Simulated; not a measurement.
# Ti2O2Cl2, HSE06: a self-consistent calculation at fixed positions

Program: an electronic-structure code (development build), plane waves with its own PAW datasets. The cell is a known structure type with other elements put in, at an estimated volume. It was generated, and needn't be a real material.

## Input

Lengths are in Å, energies in eV and positions fractional. Keys for the starting density, mixing and convergence are left out.

```yaml
crystal:
  lattice:
    - [3.648926, 0.0, 0.0]
    - [0.0, 3.359864, 0.0]
    - [0.0, 0.0, 8.218033]
  atoms:
    - { symbol: Ti, position: [0.25, 0.75, 0.1108], spin: 1.0 }
    - { symbol: Ti, position: [0.75, 0.25, 0.8892], spin: 1.0 }
    - { symbol: O, position: [0.25, 0.25, 0.945] }
    - { symbol: O, position: [0.75, 0.75, 0.055] }
    - { symbol: Cl, position: [0.25, 0.25, 0.328] }
    - { symbol: Cl, position: [0.75, 0.75, 0.672] }
kpoints:
  mp_grid: { grid: [5, 5, 3], shift: [0, 0, 0] }
magnetization:
  spin_polarized: true
scf:
  occupations: { method: methfessel_paxton, width: 0.0145 }
hamiltonian:
  pseudopotentials: { kind: paw }
  xc: hse06
basis:
  ecutwfc: 420
```

## Result

- Free energy: -8302.8774 eV per cell, -1383.8129 eV per atom (its zero depends on the PAW datasets)
- Energy extrapolated to zero smearing: -8302.8774 eV per cell
- Valence electrons: 50
- k-points at the start of the run: 18
- Spin: collinear
- Total spin moment of the cell: about 2.0 μB

Electrons near each atom are the smooth valence density's integral over a sphere (radii in Å: Ti 1.40, O 0.95, Cl 1.28). The spheres may overlap, only waves up to 11 Å⁻¹ are summed, and the values aren't ionic charges. The spin moments are the program's own, from other spheres that don't overlap.

| Atom | Electrons | Spin moment, μB |
|---|---|---|
| Ti 1 | 11.54 | 0.66 |
| Ti 2 | 11.54 | 0.66 |
| O 3 | 5.89 | 0.00 |
| O 4 | 5.89 | 0.00 |
| Cl 5 | 6.27 | 0.01 |
| Cl 6 | 6.27 | 0.01 |

Long-wave Fourier components of the smooth valence density, as its integral over the cell times exp(-iG·r), in electrons:

| h k l | d, Å | Re | Im |
|---|---|---|---|
| 0 0 1 | 8.218 | 21.6 | 0.00 |
| 0 0 2 | 4.109 | 5.66 | 0.00 |
| 1 0 1 | 3.335 | -13.9 | 0.00 |
| 1 0 -1 | 3.335 | 13.9 | 0.00 |
| 0 1 1 | 3.110 | 5.98 | 0.00 |
| 0 1 -1 | 3.110 | -5.98 | 0.00 |
| 0 0 3 | 2.739 | 3.86 | 0.00 |
| 1 0 2 | 2.728 | -2.89 | 0.00 |
| 1 0 -2 | 2.728 | 2.89 | 0.00 |
| 0 1 2 | 2.601 | 22.3 | 0.00 |
| 0 1 -2 | 2.601 | -22.3 | 0.00 |
| 1 1 0 | 2.472 | -0.53 | 0.00 |
| 1 -1 0 | 2.472 | 0.53 | 0.00 |
| 1 1 1 | 2.367 | 4.03 | 0.00 |

This state isn't known to be the ground state. A hybrid can settle in a wrong state on a partly filled d or f shell, so these values are doubtful.
